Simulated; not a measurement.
# Au4LuY3, PBEsol: a self-consistent calculation at fixed positions

Program: an electronic-structure code (development build), plane waves with its own PAW datasets. The cell is a crystal's, with a point defect. It was generated, and needn't be a real material.

## Input

Lengths are in Å, energies in eV and positions fractional. Keys for the starting density, mixing and convergence are left out.

```yaml
crystal:
  lattice:
    - [7.472148, 3.431134, 0.140538]
    - [0.024561, 6.813147, -0.155764]
    - [0.10921, -0.077882, 3.647371]
  atoms:
    - { symbol: Au, position: [0.001152, 0.003142, 0.993879] }
    - { symbol: Au, position: [0.991568, 0.503329, 0.982189] }
    - { symbol: Au, position: [0.503207, 0.24378, 0.996704] }
    - { symbol: Au, position: [0.497862, 0.756112, 0.007757] }
    - { symbol: Lu, position: [0.249415, 0.125536, 0.496421] }
    - { symbol: "Y", position: [0.248661, 0.626057, 0.498306] }
    - { symbol: "Y", position: [0.755925, 0.373228, 0.505346] }
    - { symbol: "Y", position: [0.748535, 0.878604, 0.510622] }
kpoints:
  mp_grid: { grid: [3, 3, 5], shift: [0.0, 0.0, 0.0] }
magnetization:
  spin_polarized: false
scf:
  occupations: { method: tetrahedron }
  lower_state_search: "off"
hamiltonian:
  pseudopotentials: { kind: paw }
  xc: pbesol
basis:
  ecutwfc: 420
```

## Result

- Free energy: -78031.6135 eV per cell, -9753.9517 eV per atom (its zero depends on the PAW datasets)
- Valence electrons: 134
- k-points at the start of the run: 23
- Spin: not polarised

Electrons near each atom are the smooth valence density's integral over a sphere (radii in Å: Au 1.40, Lu 1.40, Y 1.40). The spheres may overlap, only waves up to 11 Å⁻¹ are summed, and the values aren't ionic charges.

| Atom | Electrons |
|---|---|
| Au 1 | 17.88 |
| Au 2 | 17.88 |
| Au 3 | 17.87 |
| Au 4 | 17.86 |
| Lu 5 | 22.80 |
| Y 6 | 8.82 |
| Y 7 | 8.84 |
| Y 8 | 8.85 |

Long-wave Fourier components of the smooth valence density, as its integral over the cell times exp(-iG·r), in electrons:

| h k l | d, Å | Re | Im |
|---|---|---|---|
| 1 0 0 | 7.450 | 0.41 | -12.7 |
| 1 1 0 | 6.213 | -10.4 | -10.6 |
| 0 1 0 | 6.172 | 11.1 | -9.76 |
| 2 1 0 | 4.029 | -8.63 | 7.05 |
| 1 -1 0 | 3.995 | 7.15 | -9.53 |
| 2 0 0 | 3.725 | 16.5 | 1.20 |
| 0 0 1 | 3.640 | 16.3 | 1.82 |
| 1 2 0 | 3.404 | 15.7 | -0.14 |
| 1 0 1 | 3.350 | -1.51 | 15.3 |
| 0 1 -1 | 3.228 | -8.20 | 9.82 |
| 1 0 -1 | 3.196 | 0.75 | 10.6 |
| 1 1 -1 | 3.163 | 9.34 | 8.71 |
| 1 1 1 | 3.119 | 6.97 | 7.13 |
| 2 2 0 | 3.107 | -0.48 | 12.3 |

This state isn't known to be the ground state.
